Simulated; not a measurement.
# Ni4Zr2, PBE with spin-orbit coupling: a self-consistent calculation at fixed positions

Program: an electronic-structure code (development build), plane waves with its own PAW datasets. The cell is strained, with displaced atoms. It was generated, and needn't be a real material.

## Input

Lengths are in Å, energies in eV and positions fractional. Keys for the starting density, mixing and convergence are left out.

```yaml
crystal:
  lattice:
    - [-0.005195, 3.374173, 3.40116]
    - [3.408157, -0.018598, 3.414563]
    - [3.379477, 3.358896, 0.010082]
  atoms:
    - { symbol: Ni, position: [0.611406, 0.656851, 0.611591], spin: 2, spin_axis: [0.70926, 0.70494, 0.00212] }
    - { symbol: Ni, position: [0.116215, 0.624222, 0.630743], spin: 2, spin_axis: [0.70926, 0.70494, 0.00212] }
    - { symbol: Ni, position: [0.632408, 0.628602, 0.131179], spin: 2, spin_axis: [0.70926, 0.70494, 0.00212] }
    - { symbol: Ni, position: [0.653409, 0.112663, 0.623811], spin: 2, spin_axis: [0.70926, 0.70494, 0.00212] }
    - { symbol: Zr, position: [0.009245, 0.994888, 0.019309] }
    - { symbol: Zr, position: [0.252987, 0.257397, 0.205937] }
kpoints:
  mp_grid: { grid: [5, 5, 5], shift: [0.5, 0.0, 0.5] }
magnetization:
  noncollinear: true
  spin_orbit: true
scf:
  occupations: { method: fermi_dirac }
hamiltonian:
  pseudopotentials: { kind: paw_fr }
  xc: pbe
basis:
  ecutwfc: 420
```

## Result

- Free energy: -31731.4440 eV per cell, -5288.5740 eV per atom (its zero depends on the PAW datasets)
- Energy extrapolated to zero smearing: -31731.3491 eV per cell
- Valence electrons: 96
- k-points at the start of the run: 125
- Spin: spinor wavefunctions, with every site's spin moment under 0.01 μB

Electrons near each atom are the smooth valence density's integral over a sphere (radii in Å: Ni 1.38, Zr 1.40). The spheres may overlap, only waves up to 11 Å⁻¹ are summed, and the values aren't ionic charges.

| Atom | Electrons |
|---|---|
| Ni 1 | 18.16 |
| Ni 2 | 18.20 |
| Ni 3 | 18.21 |
| Ni 4 | 18.19 |
| Zr 5 | 10.34 |
| Zr 6 | 10.34 |

Long-wave Fourier components of the smooth valence density, as its integral over the cell times exp(-iG·r), in electrons:

| h k l | d, Å | Re | Im |
|---|---|---|---|
| 0 1 0 | 3.940 | -10.7 | 17.0 |
| 1 0 0 | 3.919 | -11.6 | 15.2 |
| 1 1 1 | 3.911 | -16.9 | -13.4 |
| 0 0 1 | 3.896 | -12.6 | 12.0 |
| 1 1 0 | 3.403 | -2.05 | 0.29 |
| 0 1 1 | 3.396 | -2.31 | -2.15 |
| 1 0 1 | 3.376 | 1.06 | -2.59 |
| 1 2 1 | 2.412 | 8.83 | 1.96 |
| 1 -1 0 | 2.406 | 8.61 | 5.27 |
| 0 1 -1 | 2.398 | 7.94 | -4.61 |
| 1 0 -1 | 2.396 | 8.32 | -4.19 |
| 2 1 1 | 2.395 | 7.92 | -6.71 |
| 1 1 2 | 2.382 | 8.00 | 0.81 |
| 0 2 1 | 2.057 | 18.1 | 17.1 |

This state isn't known to be the ground state.
